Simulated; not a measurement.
# NpAs, r2SCAN: a self-consistent calculation at fixed positions

Program: an electronic-structure code (development build), plane waves with its own PAW datasets. The cell matches entry 1540223 of the Crystallography Open Database, at 1.031 times its volume per atom.

## Input

Lengths are in Å, energies in eV and positions fractional. Keys for the starting density, mixing and convergence are left out.

```yaml
crystal:
  lattice:
    - [0.0, 2.940872, 2.940872]
    - [2.940872, 0.0, 2.940872]
    - [2.940872, 2.940872, 0.0]
  atoms:
    - { symbol: Np, position: [0.5, 0.5, 0.5] }
    - { symbol: As, position: [0.0, 0.0, 0.0] }
kpoints:
  mp_grid: { grid: [5, 5, 5], shift: [0.0, 0.0, 0.0] }
magnetization:
  spin_polarized: false
scf:
  occupations: { method: fermi_dirac, width: 0.0159 }
  lower_state_search: standard
hamiltonian:
  pseudopotentials: { kind: paw }
  xc: r2scan
basis:
  ecutwfc: 500
```

## Result

- Free energy: -19437.0348 eV per cell, -9718.5174 eV per atom (its zero depends on the PAW datasets)
- Energy extrapolated to zero smearing: -19437.0334 eV per cell
- Valence electrons: 30
- k-points at the start of the run: 10
- Spin: not polarised

Electrons near each atom are the smooth valence density's integral over a sphere (radii in Å: Np 1.40, As 1.40). The spheres may overlap, only waves up to 11 Å⁻¹ are summed, and the values aren't ionic charges.

| Atom | Electrons |
|---|---|
| Np 1 | 11.98 |
| As 2 | 14.31 |

Long-wave Fourier components of the smooth valence density, as the integral over the cell of the density times exp(-iG·r), in electrons:

| h k l | d, Å | Re | Im |
|---|---|---|---|
| 0 1 0 | 3.396 | 3.34 | 0.00 |
| 1 0 0 | 3.396 | 3.34 | 0.00 |
| 1 1 1 | 3.396 | 3.34 | 0.00 |
| 0 0 1 | 3.396 | 3.34 | 0.00 |
| 0 1 1 | 2.941 | 16.2 | 0.00 |
| 1 0 1 | 2.941 | 16.2 | 0.00 |
| 1 1 0 | 2.941 | 16.2 | 0.00 |
| 0 1 -1 | 2.079 | 10.6 | 0.00 |
| 1 0 -1 | 2.079 | 10.6 | 0.00 |
| 1 1 2 | 2.079 | 10.6 | 0.00 |
| 1 2 1 | 2.079 | 10.6 | 0.00 |
| 1 -1 0 | 2.079 | 10.6 | 0.00 |
| 2 1 1 | 2.079 | 10.6 | 0.00 |
| 1 2 2 | 1.773 | 4.22 | 0.00 |

This state isn't known to be the ground state.
